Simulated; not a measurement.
# BiAgCs2Br6, r2SCAN: a self-consistent calculation at fixed positions

Program: an electronic-structure code (development build), plane waves with its own PAW datasets. The cell is a known structure type with other elements put in, then strained and with its atoms displaced. It was generated, and needn't be a real material.

## Input

Lengths are in Å, energies in eV and positions fractional. Keys for the starting density, mixing and convergence are left out.

```yaml
crystal:
  lattice:
    - [-0.134744, 5.569769, 5.559306]
    - [5.377541, -0.043909, 5.468471]
    - [5.512364, 5.613757, -0.178732]
  atoms:
    - { symbol: Bi, position: [0.955392, 0.031346, 0.022495] }
    - { symbol: Ag, position: [0.514768, 0.503549, 0.466717] }
    - { symbol: Cs, position: [0.73526, 0.782294, 0.761637] }
    - { symbol: Cs, position: [0.264195, 0.18033, 0.237286] }
    - { symbol: Br, position: [0.692007, 0.795869, 0.280766] }
    - { symbol: Br, position: [0.216174, 0.240135, 0.733996] }
    - { symbol: Br, position: [0.283531, 0.736252, 0.734729] }
    - { symbol: Br, position: [0.788497, 0.173778, 0.258918] }
    - { symbol: Br, position: [0.782984, 0.198546, 0.770032] }
    - { symbol: Br, position: [0.209125, 0.834056, 0.249496] }
kpoints:
  mp_grid: { grid: [3, 3, 3], shift: [0.5, 0.5, 0.5] }
magnetization:
  spin_polarized: false
scf:
  occupations: { method: fermi_dirac }
  lower_state_search: "off"
hamiltonian:
  pseudopotentials: { kind: paw }
  xc: r2scan
basis:
  ecutwfc: 500
```

## Result

- Free energy: -48151.0871 eV per cell, -4815.1087 eV per atom (its zero depends on the PAW datasets)
- Energy extrapolated to zero smearing: -48151.0871 eV per cell
- Valence electrons: 94
- k-points at the start of the run: 14
- Spin: not polarised

Electrons near each atom are the smooth valence density's integral over a sphere (radii in Å: Bi 1.40, Ag 1.40, Cs 1.40, Br 1.40). The spheres may overlap, only waves up to 11 Å⁻¹ are summed, and the values aren't ionic charges.

| Atom | Electrons |
|---|---|
| Bi 1 | 13.23 |
| Ag 2 | 17.85 |
| Cs 3 | 6.67 |
| Cs 4 | 6.73 |
| Br 5 | 6.18 |
| Br 6 | 6.13 |
| Br 7 | 6.11 |
| Br 8 | 6.59 |
| Br 9 | 6.26 |
| Br 10 | 6.25 |

Long-wave Fourier components of the smooth valence density, as its integral over the cell times exp(-iG·r), in electrons:

| h k l | d, Å | Re | Im |
|---|---|---|---|
| 0 0 1 | 6.575 | -5.15 | -5.18 |
| 1 0 0 | 6.508 | -4.25 | 4.45 |
| 0 1 0 | 6.365 | 8.33 | -1.38 |
| 1 1 1 | 6.300 | -6.03 | -1.91 |
| 1 0 1 | 5.613 | 26.7 | 4.27 |
| 1 1 0 | 5.598 | 27.1 | -4.53 |
| 0 1 1 | 5.508 | 26.2 | -8.79 |
| 1 0 -1 | 4.025 | 24.7 | -0.30 |
| 0 1 -1 | 3.995 | 25.2 | 0.12 |
| 2 1 1 | 3.933 | 25.5 | -0.43 |
| 1 -1 0 | 3.932 | 25.5 | 8.85 |
| 1 1 2 | 3.930 | 23.1 | 5.06 |
| 1 2 1 | 3.834 | 22.8 | -4.22 |
| 1 1 -1 | 3.432 | -2.82 | 6.53 |

This state isn't known to be the ground state.
